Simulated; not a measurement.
# K6Na3Al3F18, PBE: a self-consistent calculation at fixed positions

Program: an electronic-structure code (development build), plane waves with its own PAW datasets. The cell is a slab in vacuum. It was generated, and needn't be a real material.

## Input

Lengths are in Å, energies in eV and positions fractional. Keys for the starting density, mixing and convergence are left out.

```yaml
crystal:
  lattice:
    - [5.759967, 0.0, 0.0]
    - [-2.759942, -5.111637, 0.0]
    - [0.0, 0.0, 29.92373526]
  atoms:
    - { symbol: K, position: [0.371028, 0.625267, 0.3231181] }
    - { symbol: K, position: [0.710442, 0.278146, 0.47796243] }
    - { symbol: K, position: [0.108035, 0.983093, 0.62914509] }
    - { symbol: K, position: [0.025706, 0.969281, 0.41319008] }
    - { symbol: K, position: [0.384361, 0.616842, 0.56341671] }
    - { symbol: K, position: [0.660418, 0.227644, 0.70644785] }
    - { symbol: Na, position: [0.718908, 0.283923, 0.36396978] }
    - { symbol: Na, position: [0.040733, 0.926885, 0.51683533] }
    - { symbol: Na, position: [0.406677, 0.630081, 0.67678943] }
    - { symbol: Al, position: [0.009264, 0.950377, 0.28405545] }
    - { symbol: Al, position: [0.376438, 0.572515, 0.44944497] }
    - { symbol: Al, position: [0.707767, 0.287576, 0.60508049] }
    - { symbol: F, position: [0.361525, 0.12674, 0.32367612] }
    - { symbol: F, position: [0.637072, 0.739923, 0.47697907] }
    - { symbol: F, position: [0.975687, 0.394134, 0.63143504] }
    - { symbol: F, position: [0.904928, 0.127385, 0.31667761] }
    - { symbol: F, position: [0.242276, 0.784465, 0.48213789] }
    - { symbol: F, position: [0.588324, 0.405948, 0.62934208] }
    - { symbol: F, position: [0.074038, 0.434602, 0.40242296] }
    - { symbol: F, position: [0.42101, 0.143011, 0.56161482] }
    - { symbol: F, position: [0.748314, 0.774955, 0.71276853] }
    - { symbol: F, position: [0.542365, 0.470796, 0.40933865] }
    - { symbol: F, position: [0.859546, 0.105441, 0.56235295] }
    - { symbol: F, position: [0.213091, 0.833137, 0.71594455] }
    - { symbol: F, position: [0.516513, 0.927252, 0.41341361] }
    - { symbol: F, position: [0.872883, 0.608482, 0.56642951] }
    - { symbol: F, position: [0.201226, 0.209451, 0.71296472] }
    - { symbol: F, position: [0.896674, 0.628005, 0.32183563] }
    - { symbol: F, position: [0.239703, 0.300907, 0.47722672] }
    - { symbol: F, position: [0.583177, 0.024148, 0.6275426] }
kpoints:
  mp_grid: { grid: [4, 4, 1], shift: [0.5, 0.0, 0.0] }
magnetization:
  spin_polarized: false
scf:
  occupations: { method: fermi_dirac, width: 0.1113 }
  lower_state_search: "off"
hamiltonian:
  pseudopotentials: { kind: paw }
  xc: pbe
efield:
  axis: 3
  dipole_correction: true
basis:
  ecutwfc: 420
```

## Result

- Free energy: -29875.7882 eV per cell, -995.8596 eV per atom (its zero depends on the PAW datasets)
- Energy extrapolated to zero smearing: -29875.5651 eV per cell
- Valence electrons: 216
- k-points at the start of the run: 8
- Spin: not polarised

Electrons near each atom are the smooth valence density's integral over a sphere (radii in Å: K 1.40, Na 1.40, Al 1.40, F 0.96). The spheres may overlap, only waves up to 11 Å⁻¹ are summed, and the values aren't ionic charges.

| Atom | Electrons |
|---|---|
| K 1 | 7.81 |
| K 2 | 7.84 |
| K 3 | 7.87 |
| K 4 | 7.85 |
| K 5 | 7.83 |
| K 6 | 7.86 |
| Na 7 | 8.60 |
| Na 8 | 8.63 |
| Na 9 | 8.44 |
| Al 10 | 2.58 |
| Al 11 | 5.34 |
| Al 12 | 8.75 |
| F 13 | 6.67 |
| F 14 | 6.86 |
| F 15 | 6.86 |
| F 16 | 6.76 |
| F 17 | 6.74 |
| F 18 | 6.96 |
| F 19 | 6.72 |
| F 20 | 6.74 |
| F 21 | 6.54 |
| F 22 | 6.77 |
| F 23 | 6.71 |
| F 24 | 6.50 |
| F 25 | 6.71 |
| F 26 | 6.73 |
| F 27 | 6.51 |
| F 28 | 6.68 |
| F 29 | 6.83 |
| F 30 | 6.91 |

Long-wave Fourier components of the smooth valence density, as its integral over the cell times exp(-iG·r), in electrons:

| h k l | d, Å | Re | Im |
|---|---|---|---|
| 0 0 1 | 29.924 | -147 | 15.6 |
| 0 0 2 | 14.962 | 17.9 | -6.61 |
| 0 0 3 | 9.975 | 44.4 | -11.1 |
| 0 0 4 | 7.481 | -15.3 | 8.02 |
| 0 0 5 | 5.985 | -23.5 | 8.23 |
| 0 1 0 | 5.112 | 6.39 | -7.72 |
| 1 0 0 | 5.068 | -5.97 | 1.56 |
| 0 1 1 | 5.039 | -6.15 | 10.5 |
| 0 1 -1 | 5.039 | -0.25 | 0.27 |
| 1 0 1 | 4.997 | 6.75 | -8.37 |
| 1 0 -1 | 4.997 | 1.84 | 4.65 |
| 0 0 6 | 4.987 | 12.6 | -5.22 |
| 1 -1 0 | 4.968 | -0.48 | -5.92 |
| 1 -1 1 | 4.901 | 4.31 | 4.96 |

This state isn't known to be the ground state.
